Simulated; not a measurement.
# Sr2Ni2FO3, B3LYP5: a self-consistent calculation at fixed positions

Program: an electronic-structure code (development build), plane waves with its own PAW datasets. The cell is a crystal's, with a point defect. It was generated, and needn't be a real material.

## Input

Lengths are in Å, energies in eV and positions fractional. Keys for the starting density, mixing and convergence are left out.

```yaml
crystal:
  lattice:
    - [3.606811, 0.004731, 0.025502]
    - [1.792596, -8.042016, -0.054155]
    - [-0.027881, -0.032018, -3.873663]
  atoms:
    - { symbol: Sr, position: [0.332118, 0.338294, 0.749262] }
    - { symbol: Sr, position: [0.664299, 0.656487, 0.256783] }
    - { symbol: Ni, position: [0.066368, 0.877722, 0.760278] }
    - { symbol: Ni, position: [0.935795, 0.123641, 0.266225] }
    - { symbol: F, position: [0.935229, 0.110155, 0.747741] }
    - { symbol: O, position: [0.066355, 0.885335, 0.243551] }
    - { symbol: O, position: [0.173883, 0.639582, 0.765811] }
    - { symbol: O, position: [0.811144, 0.369735, 0.245954] }
kpoints:
  mp_grid: { grid: [3, 1, 3], shift: [0, 0, 0] }
magnetization:
  spin_polarized: false
scf:
  occupations: { method: fermi_dirac }
hamiltonian:
  pseudopotentials: { kind: paw }
  xc: b3lyp5
total_charge: -1
basis:
  ecutwfc: 420
```

## Result

The hybrid ran on the mesh above. Its free energy and density were then corrected to a 5×3×5 mesh, by adding the change that a BLYP run showed between the two meshes.

- Free energy: -21298.3074 eV per cell, -2662.2884 eV per atom (its zero depends on the PAW datasets)
- Valence electrons: 82
- k-points at the start of the run: 5
- Spin: not polarised

Electrons near each atom are the smooth valence density's integral over a sphere (radii in Å: Sr 1.40, Ni 1.38, F 0.96, O 0.95). The spheres may overlap, only waves up to 11 Å⁻¹ are summed, and the values aren't ionic charges.

| Atom | Electrons |
|---|---|
| Sr 1 | 8.18 |
| Sr 2 | 8.23 |
| Ni 3 | 18.40 |
| Ni 4 | 18.31 |
| F 5 | 6.87 |
| O 6 | 5.77 |
| O 7 | 5.74 |
| O 8 | 5.74 |

Long-wave Fourier components of the smooth valence density, as its integral over the cell times exp(-iG·r), in electrons:

| h k l | d, Å | Re | Im |
|---|---|---|---|
| 0 1 0 | 8.043 | 17.1 | -0.47 |
| 0 2 0 | 4.022 | -3.91 | -1.00 |
| 0 0 1 | 3.873 | -0.06 | 0.70 |
| 1 0 0 | 3.521 | 35.1 | 0.29 |
| 1 1 0 | 3.517 | 36.5 | -0.56 |
| 0 1 1 | 3.512 | -12.1 | 3.19 |
| 0 1 -1 | 3.467 | 11.0 | 0.78 |
| 1 -1 0 | 2.996 | 15.1 | 0.05 |
| 1 2 0 | 2.989 | 17.3 | -0.37 |
| 0 2 1 | 2.813 | -16.1 | 2.18 |
| 0 2 -1 | 2.767 | 16.0 | 2.36 |
| 0 3 0 | 2.681 | -7.68 | -0.97 |
| 1 0 -1 | 2.628 | -20.9 | -2.58 |
| 1 1 -1 | 2.617 | 20.8 | 0.53 |

This state isn't known to be the ground state.
